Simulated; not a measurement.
# La2Ni2Mg10, r2SCAN: a self-consistent calculation at fixed positions

Program: an electronic-structure code (development build), plane waves with its own PAW datasets. The cell is a known structure type with other elements put in, then strained and with its atoms displaced. It was generated, and needn't be a real material.

## Input

Lengths are in Å, energies in eV and positions fractional. Keys for the starting density, mixing and convergence are left out.

```yaml
crystal:
  lattice:
    - [4.547096, -0.073493, -0.051972]
    - [2.355431, -5.119334, -0.000374]
    - [0.159928, 0.070739, -14.066576]
  atoms:
    - { symbol: La, position: [0.609443, 0.794667, 0.749662] }
    - { symbol: La, position: [0.357849, 0.226732, 0.25009] }
    - { symbol: Ni, position: [0.270005, 0.342428, 0.761803] }
    - { symbol: Ni, position: [0.683518, 0.695363, 0.266954] }
    - { symbol: Mg, position: [0.860438, 0.187171, 0.859381] }
    - { symbol: Mg, position: [0.069909, 0.780967, 0.351738] }
    - { symbol: Mg, position: [0.038236, 0.81267, 0.147757] }
    - { symbol: Mg, position: [0.893305, 0.234369, 0.644391] }
    - { symbol: Mg, position: [0.197977, 0.611085, 0.910725] }
    - { symbol: Mg, position: [0.855528, 0.366363, 0.389437] }
    - { symbol: Mg, position: [0.803257, 0.408118, 0.090913] }
    - { symbol: Mg, position: [0.206796, 0.609925, 0.579697] }
    - { symbol: Mg, position: [0.45601, 0.997585, 0.025145] }
    - { symbol: Mg, position: [0.464917, 0.039363, 0.505387] }
kpoints:
  mp_grid: { grid: [5, 4, 2], shift: [0.0, 0.5, 0.5] }
magnetization:
  spin_polarized: false
scf:
  occupations: { method: methfessel_paxton, width: 0.0458 }
  lower_state_search: "off"
hamiltonian:
  pseudopotentials: { kind: paw }
  xc: r2scan
basis:
  ecutwfc: 500
```

## Result

- Free energy: -43483.7900 eV per cell, -3105.9850 eV per atom (its zero depends on the PAW datasets)
- Energy extrapolated to zero smearing: -43483.7900 eV per cell
- Valence electrons: 158
- k-points at the start of the run: 20
- Spin: not polarised

Electrons near each atom are the smooth valence density's integral over a sphere (radii in Å: La 1.40, Ni 1.38, Mg 1.40). The spheres may overlap, only waves up to 11 Å⁻¹ are summed, and the values aren't ionic charges.

| Atom | Electrons |
|---|---|
| La 1 | 8.22 |
| La 2 | 8.33 |
| Ni 3 | 17.54 |
| Ni 4 | 17.67 |
| Mg 5 | 8.92 |
| Mg 6 | 9.06 |
| Mg 7 | 9.00 |
| Mg 8 | 8.94 |
| Mg 9 | 8.92 |
| Mg 10 | 9.04 |
| Mg 11 | 8.88 |
| Mg 12 | 8.84 |
| Mg 13 | 8.82 |
| Mg 14 | 8.79 |

Long-wave Fourier components of the smooth valence density, as its integral over the cell times exp(-iG·r), in electrons:

| h k l | d, Å | Re | Im |
|---|---|---|---|
| 0 0 1 | 14.063 | -0.10 | -3.23 |
| 0 0 2 | 7.032 | -28.4 | 3.95 |
| 0 1 0 | 5.080 | -11.4 | -0.69 |
| 0 1 -1 | 4.795 | -27.1 | 3.78 |
| 0 1 1 | 4.762 | 29.6 | -3.07 |
| 0 0 3 | 4.688 | 2.39 | -0.66 |
| 1 1 0 | 4.199 | -16.9 | 0.84 |
| 0 1 -2 | 4.139 | 15.0 | 2.12 |
| 1 0 0 | 4.099 | 6.73 | -1.63 |
| 0 1 2 | 4.097 | 13.8 | -6.09 |
| 1 1 1 | 4.043 | -12.1 | 5.39 |
| 1 1 -1 | 4.005 | 16.8 | -3.54 |
| 1 0 1 | 3.962 | 22.6 | -0.44 |
| 1 0 -1 | 3.909 | -24.2 | 1.46 |

This state isn't known to be the ground state.
